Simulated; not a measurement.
# Ca2H2I2, a composed functional: a self-consistent calculation at fixed positions

Program: an electronic-structure code (development build), plane waves with its own PAW datasets. The cell is a known structure type with other elements put in, at an estimated volume, with no exact symmetry. It was generated, and needn't be a real material.

## Input

Lengths are in Å, energies in eV and positions fractional. Keys for the starting density, mixing and convergence are left out.

```yaml
crystal:
  lattice:
    - [4.19905088, 0.09146332, 0.0715348]
    - [0.09146332, 4.08518095, 0.04390082]
    - [0.14668591, 0.09002164, 8.78909684]
  atoms:
    - { symbol: Ca, position: [0.005597, 0.488549, 0.142407] }
    - { symbol: Ca, position: [0.527662, 0.990129, 0.870626] }
    - { symbol: H, position: [0.983687, 0.967111, 3.2e-05] }
    - { symbol: H, position: [0.516006, 0.496807, 0.998668] }
    - { symbol: I, position: [0.006168, 0.506383, 0.678033] }
    - { symbol: I, position: [0.481211, 0.025483, 0.336512] }
kpoints:
  mp_grid: { grid: [4, 5, 2], shift: [0.0, 0.0, 0.5] }
magnetization:
  spin_polarized: false
scf:
  occupations: { method: fermi_dirac }
  lower_state_search: "off"
hamiltonian:
  pseudopotentials: { kind: paw }
  xc: { exchange: r2scan, correlation: pbe }
basis:
  ecutwfc: 500
```

## Result

- Free energy: -18738.4757 eV per cell, -3123.0793 eV per atom (its zero depends on the PAW datasets)
- Energy extrapolated to zero smearing: -18738.4757 eV per cell
- Valence electrons: 56
- k-points at the start of the run: 20
- Spin: not polarised

Electrons near each atom are the smooth valence density's integral over a sphere (radii in Å: Ca 1.40, H 0.66, I 1.40). The spheres may overlap, only waves up to 11 Å⁻¹ are summed, and the values aren't ionic charges.

| Atom | Electrons |
|---|---|
| Ca 1 | 8.30 |
| Ca 2 | 8.32 |
| H 3 | 0.67 |
| H 4 | 0.66 |
| I 5 | 15.14 |
| I 6 | 15.13 |

Long-wave Fourier components of the smooth valence density, as its integral over the cell times exp(-iG·r), in electrons:

| h k l | d, Å | Re | Im |
|---|---|---|---|
| 0 0 1 | 8.784 | -1.31 | 0.23 |
| 0 0 2 | 4.392 | -14.2 | 1.48 |
| 1 0 0 | 4.194 | 0.18 | -0.83 |
| 0 1 0 | 4.082 | -0.17 | -1.40 |
| 1 0 1 | 3.834 | -1.25 | 13.3 |
| 1 0 -1 | 3.737 | 2.39 | -9.53 |
| 0 1 1 | 3.730 | -3.25 | -10.2 |
| 0 1 -1 | 3.674 | 2.23 | 12.0 |
| 1 0 2 | 3.085 | -2.96 | -27.4 |
| 0 1 2 | 3.020 | 3.51 | 28.7 |
| 1 1 0 | 2.991 | -29.5 | 1.82 |
| 1 0 -2 | 2.985 | -2.06 | 28.6 |
| 0 1 -2 | 2.961 | 1.46 | -26.7 |
| 0 0 3 | 2.928 | 12.0 | -1.54 |

This state isn't known to be the ground state.
